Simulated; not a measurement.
# NiO3La, PBE +U: a self-consistent calculation at fixed positions

Program: an electronic-structure code (development build), plane waves with its own PAW datasets. The cell is a known structure type with other elements put in, at an estimated volume. It was generated, and needn't be a real material.

## Input

Lengths are in Å, energies in eV and positions fractional. Keys for the starting density, mixing and convergence are left out.

```yaml
crystal:
  lattice:
    - [3.82350834, 0.0, 0.0]
    - [0.0, 3.82350834, 0.0]
    - [0.0, 0.0, 3.82350834]
  symmetry: { detect: false, time_reversal: true }
  atoms:
    - { symbol: Ni, position: [0.0, 0.0, 0.0], spin: 3.0 }
    - { symbol: O, position: [0.5, 0.0, 0.0] }
    - { symbol: O, position: [0.0, 0.5, 0.0] }
    - { symbol: O, position: [0.0, 0.0, 0.5] }
    - { symbol: La, position: [0.5, 0.5, 0.5] }
kpoints:
  mp_grid: { grid: [5, 5, 5], shift: [0.5, 0.5, 0.5] }
magnetization:
  spin_polarized: true
scf:
  occupations: { method: fermi_dirac, width: 0.0335 }
hamiltonian:
  pseudopotentials: { kind: paw }
  xc: pbe
  hubbard:
    projectors: all-electron-ortho-atomic
    sites: [{ species: Ni, l: d, u_eff: 2.84 }]
basis:
  ecutwfc: 420
```

## Result

- Free energy: -13794.0615 eV per cell, -2758.8123 eV per atom (its zero depends on the PAW datasets)
- Energy extrapolated to zero smearing: -13794.0598 eV per cell
- Valence electrons: 47
- k-points at the start of the run: 63
- Spin: collinear
- Total spin moment of the cell: about 1.0 μB

Electrons near each atom are the smooth valence density's integral over a sphere (radii in Å: Ni 1.38, O 0.95, La 1.40). The spheres may overlap, only waves up to 11 Å⁻¹ are summed, and the values aren't ionic charges. The spin moments are the program's own, from other spheres that don't overlap.

| Atom | Electrons | Spin moment, μB |
|---|---|---|
| Ni 1 | 18.72 | 1.01 |
| O 2 | 5.69 | -0.02 |
| O 3 | 5.69 | -0.02 |
| O 4 | 5.69 | -0.02 |
| La 5 | 8.15 | 0.00 |

Eigenvalues of the Hubbard occupation matrices (spin up; spin down):

- Ni 1 3d: 0.82 0.82 0.99 0.99 0.99; 0.31 0.31 0.99 0.99 0.99

Long-wave Fourier components of the smooth valence density, as its integral over the cell times exp(-iG·r), in electrons:

| h k l | d, Å | Re | Im |
|---|---|---|---|
| 0 0 1 | 3.824 | 14.2 | 0.00 |
| 0 1 0 | 3.824 | 14.2 | 0.00 |
| 1 0 0 | 3.824 | 14.2 | 0.00 |
| 0 1 1 | 2.704 | 11.8 | 0.00 |
| 0 1 -1 | 2.704 | 11.8 | 0.00 |
| 1 0 1 | 2.704 | 11.8 | 0.00 |
| 1 0 -1 | 2.704 | 11.8 | 0.00 |
| 1 1 0 | 2.704 | 11.8 | 0.00 |
| 1 -1 0 | 2.704 | 11.8 | 0.00 |
| 1 1 1 | 2.208 | -1.05 | 0.00 |
| 1 1 -1 | 2.208 | -1.05 | 0.00 |
| 1 -1 1 | 2.208 | -1.05 | 0.00 |
| 1 -1 -1 | 2.208 | -1.05 | 0.00 |
| 0 0 2 | 1.912 | 19.6 | 0.00 |

This state isn't known to be the ground state.
